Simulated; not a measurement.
# H4As3Li, r2SCAN: a self-consistent calculation at fixed positions

Program: an electronic-structure code (development build), plane waves with its own PAW datasets. The cell is a known structure type with other elements put in, then strained and with its atoms displaced. It was generated, and needn't be a real material.

## Input

Lengths are in Å, energies in eV and positions fractional. Keys for the starting density, mixing and convergence are left out.

```yaml
crystal:
  lattice:
    - [1.726175, 3.006967, 0.087124]
    - [-1.775515, 3.035453, -0.063113]
    - [0.418633, -1.977029, 9.96165]
  atoms:
    - { symbol: H, position: [0.049956, 0.08819, 0.265001] }
    - { symbol: H, position: [0.881961, 0.924719, 0.741794] }
    - { symbol: H, position: [0.29177, 0.285242, 0.902908] }
    - { symbol: H, position: [0.672059, 0.687274, 0.086948] }
    - { symbol: As, position: [0.247147, 0.227035, 0.685068] }
    - { symbol: As, position: [0.798643, 0.739191, 0.305148] }
    - { symbol: As, position: [0.964501, 0.005366, 0.013772] }
    - { symbol: Li, position: [0.527195, 0.488704, 0.493835] }
kpoints:
  mp_grid: { grid: [6, 6, 2], shift: [0.0, 0.0, 0.0] }
magnetization:
  spin_polarized: false
scf:
  occupations: { method: fermi_dirac }
  lower_state_search: "off"
hamiltonian:
  pseudopotentials: { kind: paw }
  xc: r2scan
basis:
  ecutwfc: 500
```

## Result

- Free energy: -14857.1792 eV per cell, -1857.1474 eV per atom (its zero depends on the PAW datasets)
- Energy extrapolated to zero smearing: -14857.1151 eV per cell
- Valence electrons: 52
- k-points at the start of the run: 40
- Spin: not polarised

Electrons near each atom are the smooth valence density's integral over a sphere (radii in Å: H 0.66, As 1.40, Li 1.40). The spheres may overlap, only waves up to 11 Å⁻¹ are summed, and the values aren't ionic charges.

| Atom | Electrons |
|---|---|
| H 1 | 0.56 |
| H 2 | 0.53 |
| H 3 | 0.51 |
| H 4 | 0.54 |
| As 5 | 13.78 |
| As 6 | 13.83 |
| As 7 | 13.62 |
| Li 8 | 2.66 |

Long-wave Fourier components of the smooth valence density, as its integral over the cell times exp(-iG·r), in electrons:

| h k l | d, Å | Re | Im |
|---|---|---|---|
| 0 0 1 | 9.943 | 2.38 | -1.61 |
| 0 0 2 | 4.971 | -4.63 | -2.99 |
| 0 0 3 | 3.314 | 27.5 | -1.20 |
| 0 1 -1 | 3.025 | -7.57 | -0.90 |
| 1 0 0 | 3.010 | 11.7 | 2.23 |
| 0 1 0 | 3.009 | 9.63 | -0.45 |
| 1 1 -1 | 3.003 | 12.0 | 2.84 |
| 1 1 0 | 2.966 | -8.30 | 2.32 |
| 1 0 -1 | 2.901 | -8.27 | 5.98 |
| 1 0 1 | 2.861 | 27.4 | -0.89 |
| 1 1 -2 | 2.791 | 26.2 | 1.35 |
| 0 1 -2 | 2.791 | 17.9 | 1.87 |
| 0 1 1 | 2.755 | 27.8 | 1.48 |
| 1 1 1 | 2.705 | 15.6 | 0.56 |

This state isn't known to be the ground state.
